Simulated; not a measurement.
# AgBiSe2, r2SCAN: a self-consistent calculation at fixed positions

Program: an electronic-structure code (development build), plane waves with its own PAW datasets. The cell matches entry 9011022 of the Crystallography Open Database, at 1.000 times its volume per atom.

## Input

Lengths are in Å, energies in eV and positions fractional. Keys for the starting density, mixing and convergence are left out.

```yaml
crystal:
  lattice:
    - [7.02142688, 0.0, 0.0]
    - [5.78653768, 3.97697538, 0.0]
    - [5.78653768, 1.79677334, 3.5479604]
  atoms:
    - { symbol: Ag, position: [0.0, 0.0, 0.0] }
    - { symbol: Bi, position: [0.5, 0.5, 0.5] }
    - { symbol: Se, position: [0.26, 0.26, 0.26] }
    - { symbol: Se, position: [0.74, 0.74, 0.74] }
kpoints:
  mp_grid: { grid: [5, 5, 5], shift: [0.5, 0.5, 0.5] }
magnetization:
  spin_polarized: false
scf:
  occupations: { method: fermi_dirac, width: 0.0508 }
  lower_state_search: "off"
hamiltonian:
  pseudopotentials: { kind: paw }
  xc: r2scan
basis:
  ecutwfc: 500
```

## Result

- Free energy: -30972.3971 eV per cell, -7743.0993 eV per atom (its zero depends on the PAW datasets)
- Energy extrapolated to zero smearing: -30972.3970 eV per cell
- Valence electrons: 66
- k-points at the start of the run: 19
- Spin: not polarised

Electrons near each atom are the smooth valence density's integral over a sphere (radii in Å: Ag 1.40, Bi 1.40, Se 1.40). The spheres may overlap, only waves up to 11 Å⁻¹ are summed, and the values aren't ionic charges.

| Atom | Electrons |
|---|---|
| Ag 1 | 17.96 |
| Bi 2 | 12.60 |
| Se 3 | 14.99 |
| Se 4 | 14.99 |

Long-wave Fourier components of the smooth valence density, as its integral over the cell times exp(-iG·r), in electrons:

| h k l | d, Å | Re | Im |
|---|---|---|---|
| 1 1 1 | 6.597 | 10.0 | 0.00 |
| 0 1 0 | 3.548 | 3.41 | 0.00 |
| 0 0 1 | 3.548 | 3.41 | 0.00 |
| 1 0 0 | 3.548 | 3.41 | 0.00 |
| 1 0 1 | 3.388 | -0.77 | 0.00 |
| 0 1 1 | 3.388 | -0.77 | 0.00 |
| 1 1 0 | 3.388 | -0.77 | 0.00 |
| 2 2 2 | 3.299 | 0.54 | 0.00 |
| 1 1 2 | 2.914 | 40.7 | 0.00 |
| 1 2 1 | 2.914 | 40.7 | 0.00 |
| 2 1 1 | 2.914 | 40.7 | 0.00 |
| 2 1 2 | 2.666 | -1.45 | 0.00 |
| 2 2 1 | 2.666 | -1.45 | 0.00 |
| 1 2 2 | 2.666 | -1.45 | 0.00 |

This state isn't known to be the ground state.
